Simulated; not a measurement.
# OSCH4, r2SCAN: a self-consistent calculation at fixed positions

Program: an electronic-structure code (development build), plane waves with its own PAW datasets. The system is an isolated atom, molecule or cluster in a periodic box.

## Input

Lengths are in Å, energies in eV and positions fractional. Keys for the starting density, mixing and convergence are left out.

```yaml
crystal:
  lattice:
    - [15.177261, 0.0, 0.0]
    - [0.0, 13.900427, 0.0]
    - [0.0, 0.0, 13.552369]
  atoms:
    - { symbol: O, position: [0.522766482, 0.571351495, 0.434639229] }
    - { symbol: S, position: [0.611893673, 0.514894345, 0.488731653] }
    - { symbol: C, position: [0.447619626, 0.540519922, 0.496589177] }
    - { symbol: H, position: [0.594237134, 0.423756141, 0.450993624] }
    - { symbol: H, position: [0.438945987, 0.468468161, 0.492600231] }
    - { symbol: H, position: [0.456041171, 0.569350408, 0.565360771] }
    - { symbol: H, position: [0.388106327, 0.576243859, 0.464835399] }
kpoints:
  mp_grid: { grid: [1, 1, 1], shift: [0.0, 0.0, 0.0] }
magnetization:
  spin_polarized: false
scf:
  occupations: { method: fermi_dirac }
  lower_state_search: "off"
hamiltonian:
  pseudopotentials: { kind: paw }
  xc: r2scan
basis:
  ecutwfc: 500
```

## Result

- Free energy: -1788.1167 eV per cell, -255.4452 eV per atom (its zero depends on the PAW datasets)
- Energy extrapolated to zero smearing: -1788.1167 eV per cell
- Valence electrons: 20
- k-points at the start of the run: 1
- Spin: not polarised

Electrons near each atom are the smooth valence density's integral over a sphere (radii in Å: O 0.95, S 1.32, C 1.06, H 0.66). The spheres may overlap, only waves up to 11 Å⁻¹ are summed, and the values aren't ionic charges.

| Atom | Electrons |
|---|---|
| O 1 | 5.78 |
| S 2 | 5.67 |
| C 3 | 4.77 |
| H 4 | 0.73 |
| H 5 | 0.99 |
| H 6 | 0.98 |
| H 7 | 0.86 |

Long-wave Fourier components of the smooth valence density, as its integral over the cell times exp(-iG·r), in electrons:

| h k l | d, Å | Re | Im |
|---|---|---|---|
| 1 0 0 | 15.177 | -17.4 | 2.70 |
| 0 1 0 | 13.900 | -18.4 | 4.40 |
| 0 0 1 | 13.552 | -18.7 | -3.07 |
| 1 1 0 | 10.251 | 16.1 | -6.63 |
| 1 -1 0 | 10.251 | 15.9 | 1.51 |
| 1 0 1 | 10.109 | 17.0 | 0.31 |
| 1 0 -1 | 10.109 | 15.6 | -5.28 |
| 0 1 1 | 9.704 | 18.2 | -1.31 |
| 0 1 -1 | 9.704 | 16.3 | -6.80 |
| 1 1 1 | 8.175 | -16.7 | 3.70 |
| 1 1 -1 | 8.175 | -13.6 | 8.50 |
| 1 -1 1 | 8.175 | -14.6 | -3.96 |
| 1 -1 -1 | 8.175 | -15.1 | 1.20 |
| 2 0 0 | 7.589 | 11.2 | -3.45 |

This state isn't known to be the ground state.
